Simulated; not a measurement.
# PdC, PBE with spin-orbit coupling: a self-consistent calculation at fixed positions

Program: an electronic-structure code (development build), plane waves with its own PAW datasets. The cell is a known structure type with other elements put in, at an estimated volume. It was generated, and needn't be a real material.

## Input

Lengths are in Å, energies in eV and positions fractional. Keys for the starting density, mixing and convergence are left out.

```yaml
crystal:
  lattice:
    - [2.8475206, 0.0, 0.0]
    - [0.0, 2.8475206, 0.0]
    - [0.0, 0.0, 2.8475206]
  atoms:
    - { symbol: Pd, position: [0.0, 0.0, 0.0], spin: 1, spin_axis: [0.0, 0.0, 1.0] }
    - { symbol: C, position: [0.5, 0.5, 0.5] }
kpoints:
  mp_grid: { grid: [6, 6, 6], shift: [0.5, 0.5, 0.5] }
magnetization:
  noncollinear: true
  spin_orbit: true
scf:
  occupations: { method: fermi_dirac }
hamiltonian:
  pseudopotentials: { kind: paw_fr }
  xc: pbe
basis:
  ecutwfc: 420
```

## Result

- Free energy: -7222.1848 eV per cell, -3611.0924 eV per atom (its zero depends on the PAW datasets)
- Energy extrapolated to zero smearing: -7222.1688 eV per cell
- Valence electrons: 22
- k-points at the start of the run: 18
- Spin: spinor wavefunctions, with every site's spin moment under 0.01 μB

Electrons near each atom are the smooth valence density's integral over a sphere (radii in Å: Pd 1.40, C 1.06). The spheres may overlap, only waves up to 11 Å⁻¹ are summed, and the values aren't ionic charges.

| Atom | Electrons |
|---|---|
| Pd 1 | 17.28 |
| C 2 | 3.29 |

Long-wave Fourier components of the smooth valence density, as its integral over the cell times exp(-iG·r), in electrons:

| h k l | d, Å | Re | Im |
|---|---|---|---|
| 0 0 1 | 2.848 | 9.02 | 0.00 |
| 0 1 0 | 2.848 | 9.02 | 0.00 |
| 1 0 0 | 2.848 | 9.02 | 0.00 |
| 0 1 1 | 2.014 | 8.55 | 0.00 |
| 0 1 -1 | 2.014 | 8.55 | 0.00 |
| 1 0 1 | 2.014 | 8.55 | 0.00 |
| 1 0 -1 | 2.014 | 8.55 | 0.00 |
| 1 1 0 | 2.014 | 8.55 | 0.00 |
| 1 -1 0 | 2.014 | 8.55 | 0.00 |
| 1 1 1 | 1.644 | 4.65 | 0.00 |
| 1 1 -1 | 1.644 | 4.65 | 0.00 |
| 1 -1 1 | 1.644 | 4.65 | 0.00 |
| 1 -1 -1 | 1.644 | 4.65 | 0.00 |
| 0 0 2 | 1.424 | 4.01 | 0.00 |

This state isn't known to be the ground state.
